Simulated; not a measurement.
# Nb3Mn3Ge3, a composed functional: a self-consistent calculation at fixed positions

Program: an electronic-structure code (development build), plane waves with its own PAW datasets. The cell is disordered. It was generated, and needn't be a real material.

## Input

Lengths are in Å, energies in eV and positions fractional. Keys for the starting density, mixing and convergence are left out.

```yaml
crystal:
  lattice:
    - [4.856715, 0.111531, -0.052843]
    - [0.733723, 5.67364, 0.089221]
    - [-0.471465, 0.559284, 5.548363]
  atoms:
    - { symbol: Nb, position: [0.250337, 0.268987, 0.154586] }
    - { symbol: Nb, position: [0.339388, 0.52059, 0.698514] }
    - { symbol: Nb, position: [0.74232, 0.328397, 0.388563] }
    - { symbol: Mn, position: [0.800127, 0.596706, 0.998207] }
    - { symbol: Mn, position: [0.196924, 0.009939, 0.564372] }
    - { symbol: Mn, position: [0.570232, 0.007985, 0.887459] }
    - { symbol: Ge, position: [0.818652, 0.714415, 0.572092] }
    - { symbol: Ge, position: [0.950729, 0.914281, 0.208641] }
    - { symbol: Ge, position: [0.913818, 0.243394, 0.813975] }
kpoints:
  mp_grid: { grid: [4, 3, 3], shift: [0.5, 0.0, 0.5] }
magnetization:
  spin_polarized: false
scf:
  occupations: { method: fermi_dirac, width: 0.0121 }
  lower_state_search: "off"
hamiltonian:
  pseudopotentials: { kind: paw }
  xc: { exchange: r2scan, correlation: pbe }
basis:
  ecutwfc: 500
```

## Result

- Free energy: -38299.1481 eV per cell, -4255.4609 eV per atom (its zero depends on the PAW datasets)
- Energy extrapolated to zero smearing: -38299.1463 eV per cell
- Valence electrons: 126
- k-points at the start of the run: 18
- Spin: not polarised

Electrons near each atom are the smooth valence density's integral over a sphere (radii in Å: Nb 1.40, Mn 1.40, Ge 1.40). The spheres may overlap, only waves up to 11 Å⁻¹ are summed, and the values aren't ionic charges.

| Atom | Electrons |
|---|---|
| Nb 1 | 11.53 |
| Nb 2 | 11.21 |
| Nb 3 | 11.56 |
| Mn 4 | 14.84 |
| Mn 5 | 14.75 |
| Mn 6 | 14.70 |
| Ge 7 | 13.29 |
| Ge 8 | 13.32 |
| Ge 9 | 13.70 |

Long-wave Fourier components of the smooth valence density, as its integral over the cell times exp(-iG·r), in electrons:

| h k l | d, Å | Re | Im |
|---|---|---|---|
| 0 1 0 | 5.616 | 7.32 | -6.29 |
| 0 0 1 | 5.532 | 2.70 | 13.3 |
| 1 0 0 | 4.774 | 17.2 | 17.7 |
| 0 1 1 | 4.200 | -3.42 | -7.12 |
| 1 1 0 | 3.968 | -9.60 | -7.98 |
| 1 0 -1 | 3.829 | -3.93 | 19.3 |
| 0 1 -1 | 3.725 | -0.43 | -2.74 |
| 1 0 1 | 3.432 | -4.22 | 2.06 |
| 1 -1 0 | 3.377 | 14.7 | -12.4 |
| 1 1 -1 | 3.235 | -24.9 | 9.60 |
| 1 1 1 | 3.214 | -8.28 | 0.27 |
| 1 -1 -1 | 3.096 | 6.67 | 25.4 |
| 0 2 0 | 2.808 | 6.36 | -3.11 |
| 0 0 2 | 2.766 | 3.56 | -5.71 |

This state isn't known to be the ground state.
